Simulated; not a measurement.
# Tl3Pd3Gd3, PBE +U: a self-consistent calculation at fixed positions

Program: an electronic-structure code (development build), plane waves with its own PAW datasets. The cell matches entry 1523616 of the Crystallography Open Database, at 0.980 times its volume per atom.

## Input

Lengths are in Å, energies in eV and positions fractional. Keys for the starting density, mixing and convergence are left out.

```yaml
crystal:
  lattice:
    - [7.71261996, 0.0, 0.0]
    - [-3.85630998, 6.67932156, 0.0]
    - [0.0, 0.0, 3.78083237]
  atoms:
    - { symbol: Tl, position: [0.245, 0.0, 0.0] }
    - { symbol: Tl, position: [0.755, 0.755, 0.0] }
    - { symbol: Tl, position: [0.0, 0.245, 0.0] }
    - { symbol: Pd, position: [0.0, 0.0, 0.5] }
    - { symbol: Pd, position: [0.3333, 0.6667, 0.0] }
    - { symbol: Pd, position: [0.6667, 0.3333, 0.0] }
    - { symbol: Gd, position: [0.585, 0.0, 0.5] }
    - { symbol: Gd, position: [0.415, 0.415, 0.5] }
    - { symbol: Gd, position: [0.0, 0.585, 0.5] }
kpoints:
  mp_grid: { grid: [3, 3, 5], shift: [0.0, 0.0, 0.0] }
magnetization:
  spin_polarized: true
scf:
  occupations: { method: fermi_dirac, width: 0.0106 }
hamiltonian:
  pseudopotentials: { kind: paw }
  xc: pbe
  hubbard:
    projectors: all-electron-ortho-atomic
    sites: [{ species: Gd, l: f, u_eff: 3.65 }]
basis:
  ecutwfc: 420
```

## Result

- Free energy: -83252.4274 eV per cell, -9250.2697 eV per atom (its zero depends on the PAW datasets)
- Energy extrapolated to zero smearing: -83252.4260 eV per cell
- Valence electrons: 147
- k-points at the start of the run: 23 (the crystal's symmetry wasn't imposed)
- Spin: collinear
- Total spin moment of the cell: about 22.5 μB

Electrons near each atom are the smooth valence density's integral over a sphere (radii in Å: Tl 1.40, Pd 1.40, Gd 1.40). The spheres may overlap, only waves up to 11 Å⁻¹ are summed, and the values aren't ionic charges. The spin moments are the program's own, from other spheres that don't overlap.

| Atom | Electrons | Spin moment, μB |
|---|---|---|
| Tl 1 | 11.50 | 0.02 |
| Tl 2 | 11.50 | 0.02 |
| Tl 3 | 11.50 | 0.02 |
| Pd 4 | 17.57 | 0.04 |
| Pd 5 | 17.36 | 0.01 |
| Pd 6 | 17.36 | 0.01 |
| Gd 7 | 15.70 | 7.13 |
| Gd 8 | 15.70 | 7.13 |
| Gd 9 | 15.70 | 7.13 |

Long-wave Fourier components of the smooth valence density, as its integral over the cell times exp(-iG·r), in electrons:

| h k l | d, Å | Re | Im |
|---|---|---|---|
| 1 0 0 | 6.679 | 0.63 | 0.00 |
| 1 -1 0 | 6.679 | 0.61 | 0.00 |
| 0 1 0 | 6.679 | 0.63 | 0.00 |
| 2 -1 0 | 3.856 | 17.6 | -6.78 |
| 1 1 0 | 3.856 | 17.6 | 6.78 |
| 1 -2 0 | 3.856 | 17.6 | 6.78 |
| 0 0 1 | 3.781 | 2.35 | 0.00 |
| 2 0 0 | 3.340 | 14.5 | 0.00 |
| 2 -2 0 | 3.340 | 14.5 | 0.00 |
| 0 2 0 | 3.340 | 14.5 | 0.00 |
| 1 0 1 | 3.290 | -8.93 | 0.00 |
| 1 0 -1 | 3.290 | -8.93 | 0.00 |
| 1 -1 1 | 3.290 | -8.94 | 0.00 |
| 1 -1 -1 | 3.290 | -8.94 | 0.00 |

This state isn't known to be the ground state.
